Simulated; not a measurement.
# Ba4CdBi3Zn2, PBE: a self-consistent calculation at fixed positions

Program: an electronic-structure code (development build), plane waves with its own PAW datasets. The cell is a crystal's, with a point defect. It was generated, and needn't be a real material.

## Input

Lengths are in Å, energies in eV and positions fractional. Keys for the starting density, mixing and convergence are left out.

```yaml
crystal:
  lattice:
    - [-0.087865, 0.05579, 6.922421]
    - [7.316711, -3.604521, 3.343788]
    - [7.310894, 3.42018, -3.52134]
  atoms:
    - { symbol: Ba, position: [0.230619, 0.101309, 0.640351] }
    - { symbol: Ba, position: [0.701817, 0.943471, 0.344592] }
    - { symbol: Ba, position: [0.176745, 0.641384, 0.067251] }
    - { symbol: Ba, position: [0.770452, 0.361279, 0.911127] }
    - { symbol: Cd, position: [0.285604, 0.795, 0.404958] }
    - { symbol: Bi, position: [0.712701, 0.203129, 0.599953] }
    - { symbol: Bi, position: [0.255266, 0.41906, 0.863772] }
    - { symbol: Bi, position: [0.83638, 0.571541, 0.20691] }
    - { symbol: Zn, position: [0.229632, 0.516506, 0.489029] }
    - { symbol: Zn, position: [0.787321, 0.497945, 0.506168] }
kpoints:
  mp_grid: { grid: [4, 3, 3], shift: [0.0, 0.5, 0.0] }
magnetization:
  spin_polarized: false
scf:
  occupations: { method: fermi_dirac }
  lower_state_search: "off"
hamiltonian:
  pseudopotentials: { kind: paw }
  xc: pbe
basis:
  ecutwfc: 420
```

## Result

- Free energy: -75884.6780 eV per cell, -7588.4678 eV per atom (its zero depends on the PAW datasets)
- Energy extrapolated to zero smearing: -75884.5929 eV per cell
- Valence electrons: 129
- k-points at the start of the run: 19
- Spin: not polarised

Electrons near each atom are the smooth valence density's integral over a sphere (radii in Å: Ba 1.40, Cd 1.40, Bi 1.40, Zn 1.40). The spheres may overlap, only waves up to 11 Å⁻¹ are summed, and the values aren't ionic charges.

| Atom | Electrons |
|---|---|
| Ba 1 | 7.40 |
| Ba 2 | 7.36 |
| Ba 3 | 7.43 |
| Ba 4 | 7.40 |
| Cd 5 | 18.79 |
| Bi 6 | 13.01 |
| Bi 7 | 13.01 |
| Bi 8 | 13.09 |
| Zn 9 | 11.42 |
| Zn 10 | 11.29 |

Long-wave Fourier components of the smooth valence density, as its integral over the cell times exp(-iG·r), in electrons:

| h k l | d, Å | Re | Im |
|---|---|---|---|
| 0 1 1 | 7.310 | 26.6 | -5.65 |
| 0 1 0 | 6.436 | -32.5 | 3.57 |
| 1 0 -1 | 6.315 | 0.99 | 4.59 |
| 0 0 1 | 6.308 | -31.1 | -5.20 |
| 1 1 0 | 6.197 | 7.55 | 3.05 |
| 1 0 0 | 4.987 | 5.44 | -6.77 |
| 1 1 -1 | 4.910 | -6.12 | 4.14 |
| 1 -1 -1 | 4.190 | 25.8 | -8.87 |
| 1 2 0 | 4.077 | 19.4 | -1.49 |
| 1 0 -2 | 4.075 | -23.9 | -3.27 |
| 0 2 1 | 4.063 | -5.22 | 1.98 |
| 1 1 1 | 4.053 | -21.3 | 12.1 |
| 1 -1 -2 | 4.031 | 0.26 | 8.39 |
| 0 1 2 | 3.967 | -27.9 | -2.26 |

This state isn't known to be the ground state.
